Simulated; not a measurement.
# La2B4C4, r2SCAN: a self-consistent calculation at fixed positions

Program: an electronic-structure code (development build), plane waves with its own PAW datasets. The cell is a slab in vacuum. It was generated, and needn't be a real material.

## Input

Lengths are in Å, energies in eV and positions fractional. Keys for the starting density, mixing and convergence are left out.

```yaml
crystal:
  lattice:
    - [5.493781, 0.0, 0.0]
    - [0.069519, -6.684536, 0.0]
    - [0.0, 0.0, 13.834665]
  atoms:
    - { symbol: La, position: [0.99402, 0.950991, 0.011445] }
    - { symbol: La, position: [0.500028, 0.312354, 0.133078] }
    - { symbol: B, position: [0.350393, 0.694562, 0.098488] }
    - { symbol: B, position: [0.147737, 0.028681, 0.218792] }
    - { symbol: B, position: [0.665827, 0.900992, 0.159596] }
    - { symbol: B, position: [0.865688, 0.589433, 0.051824] }
    - { symbol: C, position: [0.160807, 0.58042, 0.05335] }
    - { symbol: C, position: [0.321564, 0.915821, 0.171397] }
    - { symbol: C, position: [0.850813, 0.025866, 0.205314] }
    - { symbol: C, position: [0.663389, 0.70274, 0.093451] }
kpoints:
  mp_grid: { grid: [4, 3, 1], shift: [0.5, 0.0, 0.0] }
magnetization:
  spin_polarized: false
scf:
  occupations: { method: cold, width: 0.2564 }
  lower_state_search: "off"
hamiltonian:
  pseudopotentials: { kind: paw }
  xc: r2scan
basis:
  ecutwfc: 500
```

## Result

- Free energy: -14156.5386 eV per cell, -1415.6539 eV per atom (its zero depends on the PAW datasets)
- Energy extrapolated to zero smearing: -14156.5415 eV per cell
- Valence electrons: 50
- k-points at the start of the run: 6
- Spin: not polarised

Electrons near each atom are the smooth valence density's integral over a sphere (radii in Å: La 1.40, B 1.15, C 1.06). The spheres may overlap, only waves up to 11 Å⁻¹ are summed, and the values aren't ionic charges.

| Atom | Electrons |
|---|---|
| La 1 | 8.23 |
| La 2 | 8.13 |
| B 3 | 3.44 |
| B 4 | 3.39 |
| B 5 | 3.44 |
| B 6 | 3.33 |
| C 7 | 4.01 |
| C 8 | 4.07 |
| C 9 | 3.93 |
| C 10 | 4.21 |

Long-wave Fourier components of the smooth valence density, as its integral over the cell times exp(-iG·r), in electrons:

| h k l | d, Å | Re | Im |
|---|---|---|---|
| 0 0 1 | 13.835 | 34.3 | -27.2 |
| 0 0 2 | 6.917 | 6.47 | -28.1 |
| 0 1 0 | 6.684 | 8.83 | 6.14 |
| 0 1 1 | 6.019 | 3.61 | 0.44 |
| 0 1 -1 | 6.019 | 2.12 | 12.5 |
| 1 0 0 | 5.494 | 1.08 | 0.06 |
| 1 0 1 | 5.106 | 2.52 | 4.33 |
| 1 0 -1 | 5.106 | 2.36 | -4.19 |
| 0 1 2 | 4.807 | -2.31 | 5.68 |
| 0 1 -2 | 4.807 | -7.46 | 6.85 |
| 0 0 3 | 4.612 | -5.89 | -11.6 |
| 1 0 2 | 4.302 | 6.86 | 6.47 |
| 1 0 -2 | 4.302 | 6.43 | -6.60 |
| 1 1 0 | 4.266 | 7.55 | 5.82 |

This state isn't known to be the ground state.
